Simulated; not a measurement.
# B, RPBE: a self-consistent calculation at fixed positions

Program: an electronic-structure code (development build), plane waves with its own PAW datasets. The system is an isolated atom, molecule or cluster in a periodic box.

## Input

Lengths are in Å, energies in eV and positions fractional. Keys for the starting density, mixing and convergence are left out.

```yaml
crystal:
  lattice:
    - [9.476223, 0.0, 0.0]
    - [0.0, 8.493276, 0.0]
    - [0.0, 0.0, 9.998213]
  atoms:
    - { symbol: B, position: [0.671078, 0.635308, 0.940552] }
kpoints:
  mp_grid: { grid: [1, 1, 1], shift: [0.0, 0.0, 0.0] }
magnetization:
  spin_polarized: false
scf:
  occupations: { method: fermi_dirac, width: 0.018 }
  lower_state_search: "off"
hamiltonian:
  pseudopotentials: { kind: paw }
  xc: rpbe
basis:
  ecutwfc: 420
```

## Result

- Free energy: -150.7436 eV per cell, -150.7436 eV per atom (its zero depends on the PAW datasets)
- Energy extrapolated to zero smearing: -150.7193 eV per cell
- Valence electrons: 3
- k-points at the start of the run: 1
- Spin: not polarised

Electrons near each atom are the smooth valence density's integral over a sphere (radii in Å: B 1.15). The spheres may overlap, only waves up to 11 Å⁻¹ are summed, and the values aren't ionic charges.

| Atom | Electrons |
|---|---|
| B 1 | 1.88 |

Long-wave Fourier components of the smooth valence density, as its integral over the cell times exp(-iG·r), in electrons:

| h k l | d, Å | Re | Im |
|---|---|---|---|
| 0 0 1 | 9.998 | 2.53 | 0.99 |
| 1 0 0 | 9.476 | -1.28 | 2.37 |
| 0 1 0 | 8.493 | -1.74 | 1.98 |
| 1 0 1 | 6.878 | -1.87 | 1.58 |
| 1 0 -1 | 6.878 | -0.30 | 2.43 |
| 0 1 1 | 6.473 | -2.13 | 1.10 |
| 0 1 -1 | 6.473 | -0.81 | 2.25 |
| 1 1 0 | 6.325 | -0.82 | -2.22 |
| 1 -1 0 | 6.325 | 2.31 | -0.53 |
| 1 1 1 | 5.345 | 0.04 | -2.16 |
| 1 1 -1 | 5.345 | -1.44 | -1.62 |
| 1 -1 1 | 5.345 | 2.14 | 0.32 |
| 1 -1 -1 | 5.345 | 1.79 | -1.22 |
| 0 0 2 | 4.999 | 1.51 | 1.40 |

This state isn't known to be the ground state.
